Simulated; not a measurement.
# TiRb2Cl6, r2SCAN: a self-consistent calculation at fixed positions

Program: an electronic-structure code (development build), plane waves with its own PAW datasets. The cell is a slab in vacuum. It was generated, and needn't be a real material.

## Input

Lengths are in Å, energies in eV and positions fractional. Keys for the starting density, mixing and convergence are left out.

```yaml
crystal:
  lattice:
    - [7.027317, 0.0, 0.0]
    - [3.610175, 6.101043, 0.0]
    - [0.0, 0.0, 20.38327026]
  atoms:
    - { symbol: Ti, position: [0.14347, 0.205643, 0.48519683] }
    - { symbol: Rb, position: [0.475896, 0.548695, 0.58299135] }
    - { symbol: Rb, position: [0.835807, 0.888607, 0.41700865] }
    - { symbol: Cl, position: [0.320137, 0.333449, 0.42837359] }
    - { symbol: Cl, position: [0.996819, 0.456049, 0.56049275] }
    - { symbol: Cl, position: [0.021307, 0.031165, 0.57280617] }
    - { symbol: Cl, position: [0.32794, 0.820029, 0.45115089] }
    - { symbol: Cl, position: [0.532494, 0.005096, 0.56830455] }
    - { symbol: Cl, position: [0.846234, 0.264883, 0.44890155] }
kpoints:
  mp_grid: { grid: [3, 3, 1], shift: [0.5, 0.0, 0.0] }
magnetization:
  spin_polarized: true
scf:
  occupations: { method: fermi_dirac, width: 0.0961 }
hamiltonian:
  pseudopotentials: { kind: paw }
  xc: r2scan
efield:
  axis: 3
  dipole_correction: true
basis:
  ecutwfc: 500
```

## Result

- Free energy: -15577.5567 eV per cell, -1730.8396 eV per atom (its zero depends on the PAW datasets)
- Energy extrapolated to zero smearing: -15577.5563 eV per cell
- Valence electrons: 72
- k-points at the start of the run: 5
- Spin: collinear, with every site's spin moment under 0.01 μB

Electrons near each atom are the smooth valence density's integral over a sphere (radii in Å: Ti 1.40, Rb 1.40, Cl 1.28). The spheres may overlap, only waves up to 11 Å⁻¹ are summed, and the values aren't ionic charges.

| Atom | Electrons |
|---|---|
| Ti 1 | 11.37 |
| Rb 2 | 7.44 |
| Rb 3 | 7.47 |
| Cl 4 | 6.29 |
| Cl 5 | 6.28 |
| Cl 6 | 6.23 |
| Cl 7 | 6.24 |
| Cl 8 | 6.16 |
| Cl 9 | 6.41 |

Long-wave Fourier components of the smooth valence density, as its integral over the cell times exp(-iG·r), in electrons:

| h k l | d, Å | Re | Im |
|---|---|---|---|
| 0 0 1 | 20.383 | -65.3 | 0.25 |
| 0 0 2 | 10.192 | 47.6 | 0.03 |
| 0 0 3 | 6.794 | -24.4 | -1.09 |
| 1 1 0 | 6.131 | -1.21 | -8.45 |
| 0 1 0 | 6.101 | 6.96 | -11.7 |
| 1 0 0 | 6.048 | 6.90 | -8.32 |
| 1 1 1 | 5.871 | 5.16 | 10.3 |
| 1 1 -1 | 5.871 | -1.87 | 7.53 |
| 0 1 1 | 5.845 | -7.38 | 9.20 |
| 0 1 -1 | 5.845 | -5.51 | 13.9 |
| 1 0 1 | 5.798 | -6.85 | 5.85 |
| 1 0 -1 | 5.798 | -7.05 | 10.8 |
| 1 1 2 | 5.254 | -8.18 | -11.9 |
| 1 1 -2 | 5.254 | 2.65 | -8.18 |

This state isn't known to be the ground state.
